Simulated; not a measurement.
# TbBa2Cl6, PBE +U: a self-consistent calculation at fixed positions

Program: an electronic-structure code (development build), plane waves with its own PAW datasets. The cell is a known structure type with other elements put in, at an estimated volume. It was generated, and needn't be a real material.

## Input

Lengths are in Å, energies in eV and positions fractional. Keys for the starting density, mixing and convergence are left out.

```yaml
crystal:
  lattice:
    - [0.0, 5.05666247, 5.05666247]
    - [5.05666247, 0.0, 5.05666247]
    - [5.05666247, 5.05666247, 0.0]
  atoms:
    - { symbol: Tb, position: [0.0, 0.0, 0.0] }
    - { symbol: Ba, position: [0.25, 0.25, 0.25] }
    - { symbol: Ba, position: [0.75, 0.75, 0.75] }
    - { symbol: Cl, position: [0.77, 0.23, 0.23] }
    - { symbol: Cl, position: [0.23, 0.77, 0.23] }
    - { symbol: Cl, position: [0.23, 0.77, 0.77] }
    - { symbol: Cl, position: [0.77, 0.23, 0.77] }
    - { symbol: Cl, position: [0.23, 0.23, 0.77] }
    - { symbol: Cl, position: [0.77, 0.77, 0.23] }
kpoints:
  mp_grid: { grid: [3, 3, 3], shift: [0.0, 0.0, 0.0] }
magnetization:
  spin_polarized: true
scf:
  occupations: { method: fermi_dirac }
hamiltonian:
  pseudopotentials: { kind: paw }
  xc: pbe
  hubbard:
    projectors: all-electron-ortho-atomic
    sites: [{ species: Tb, l: f, u_eff: 2.06 }]
basis:
  ecutwfc: 420
```

## Result

- Free energy: -28335.4390 eV per cell, -3148.3821 eV per atom (its zero depends on the PAW datasets)
- Energy extrapolated to zero smearing: -28335.3475 eV per cell
- Valence electrons: 81
- k-points at the start of the run: 4
- Spin: collinear
- Total spin moment of the cell: about 6.1 μB

Electrons near each atom are the smooth valence density's integral over a sphere (radii in Å: Tb 1.40, Ba 1.40, Cl 1.28). The spheres may overlap, only waves up to 11 Å⁻¹ are summed, and the values aren't ionic charges. The spin moments are the program's own, from other spheres that don't overlap.

| Atom | Electrons | Spin moment, μB |
|---|---|---|
| Tb 1 | 17.70 | 5.72 |
| Ba 2 | 7.29 | 0.03 |
| Ba 3 | 7.29 | 0.03 |
| Cl 4 | 6.36 | 0.01 |
| Cl 5 | 6.36 | 0.01 |
| Cl 6 | 6.36 | 0.01 |
| Cl 7 | 6.36 | 0.01 |
| Cl 8 | 6.36 | 0.01 |
| Cl 9 | 6.36 | 0.01 |

Eigenvalues of the Hubbard occupation matrices (spin up; spin down):

- Tb 1 4f: 1.00 1.00 1.00 1.00 1.00 1.00 1.00; 0.01 0.01 0.01 0.08 0.08 0.08 0.99

Long-wave Fourier components of the smooth valence density, as its integral over the cell times exp(-iG·r), in electrons:

| h k l | d, Å | Re | Im |
|---|---|---|---|
| 0 0 1 | 5.839 | 20.6 | 0.00 |
| 0 1 0 | 5.839 | 20.6 | 0.00 |
| 1 0 0 | 5.839 | 20.6 | 0.00 |
| 1 1 1 | 5.839 | 20.6 | 0.00 |
| 0 1 1 | 5.057 | 14.3 | 0.00 |
| 1 0 1 | 5.057 | 14.3 | 0.00 |
| 1 1 0 | 5.057 | 14.3 | 0.00 |
| 1 2 1 | 3.576 | 13.9 | 0.00 |
| 2 1 1 | 3.576 | 13.9 | 0.00 |
| 0 1 -1 | 3.576 | 13.9 | 0.00 |
| 1 0 -1 | 3.576 | 13.9 | 0.00 |
| 1 1 2 | 3.576 | 13.9 | 0.00 |
| 1 -1 0 | 3.576 | 13.9 | 0.00 |
| 0 1 2 | 3.049 | 10.9 | 0.00 |

This state isn't known to be the ground state. An open f shell has many self-consistent states, and a run often ends in a higher one.
